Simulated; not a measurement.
# ErH2, PBEsol: a self-consistent calculation at fixed positions

Program: an electronic-structure code (development build), plane waves with its own PAW datasets. The cell is disordered. It was generated, and needn't be a real material.

## Input

Lengths are in Å, energies in eV and positions fractional. Keys for the starting density, mixing and convergence are left out.

```yaml
crystal:
  lattice:
    - [3.16326, 0.30414, 0.375452]
    - [-0.056059, 3.621356, -0.457]
    - [-0.377069, 0.227994, 3.025921]
  atoms:
    - { symbol: Er, position: [0.696963, 0.642036, 0.64933] }
    - { symbol: H, position: [0.338429, 0.168704, 0.853205] }
    - { symbol: H, position: [0.268034, 0.425977, 0.137524] }
kpoints:
  mp_grid: { grid: [6, 5, 6], shift: [0.0, 0.5, 0.0] }
magnetization:
  spin_polarized: false
scf:
  occupations: { method: fermi_dirac }
  lower_state_search: "off"
hamiltonian:
  pseudopotentials: { kind: paw }
  xc: pbesol
basis:
  ecutwfc: 420
```

## Result

- Free energy: -12003.7926 eV per cell, -4001.2642 eV per atom (its zero depends on the PAW datasets)
- Energy extrapolated to zero smearing: -12003.5423 eV per cell
- Valence electrons: 24
- k-points at the start of the run: 92
- Spin: not polarised

Electrons near each atom are the smooth valence density's integral over a sphere (radii in Å: Er 1.40, H 0.66). The spheres may overlap, only waves up to 11 Å⁻¹ are summed, and the values aren't ionic charges.

| Atom | Electrons |
|---|---|
| Er 1 | 20.15 |
| H 2 | 0.62 |
| H 3 | 0.64 |

Long-wave Fourier components of the smooth valence density, as its integral over the cell times exp(-iG·r), in electrons:

| h k l | d, Å | Re | Im |
|---|---|---|---|
| 0 1 0 | 3.639 | -10.5 | 11.7 |
| 1 0 0 | 3.193 | -5.46 | 12.9 |
| 0 0 1 | 3.054 | -7.85 | 11.9 |
| 1 1 0 | 2.481 | -7.48 | -10.2 |
| 0 1 -1 | 2.397 | 11.9 | -0.47 |
| 1 -1 0 | 2.327 | 11.8 | -4.12 |
| 0 1 1 | 2.286 | -2.95 | -11.1 |
| 1 0 1 | 2.212 | -6.80 | -10.2 |
| 1 0 -1 | 2.202 | 10.8 | -3.70 |
| 1 1 -1 | 1.954 | -4.25 | 9.85 |
| 1 1 1 | 1.899 | 9.65 | 0.70 |
| 1 -1 1 | 1.882 | -1.96 | 9.18 |
| 1 -1 -1 | 1.821 | -7.90 | -5.08 |
| 0 2 0 | 1.819 | -1.87 | -9.05 |

This state isn't known to be the ground state.
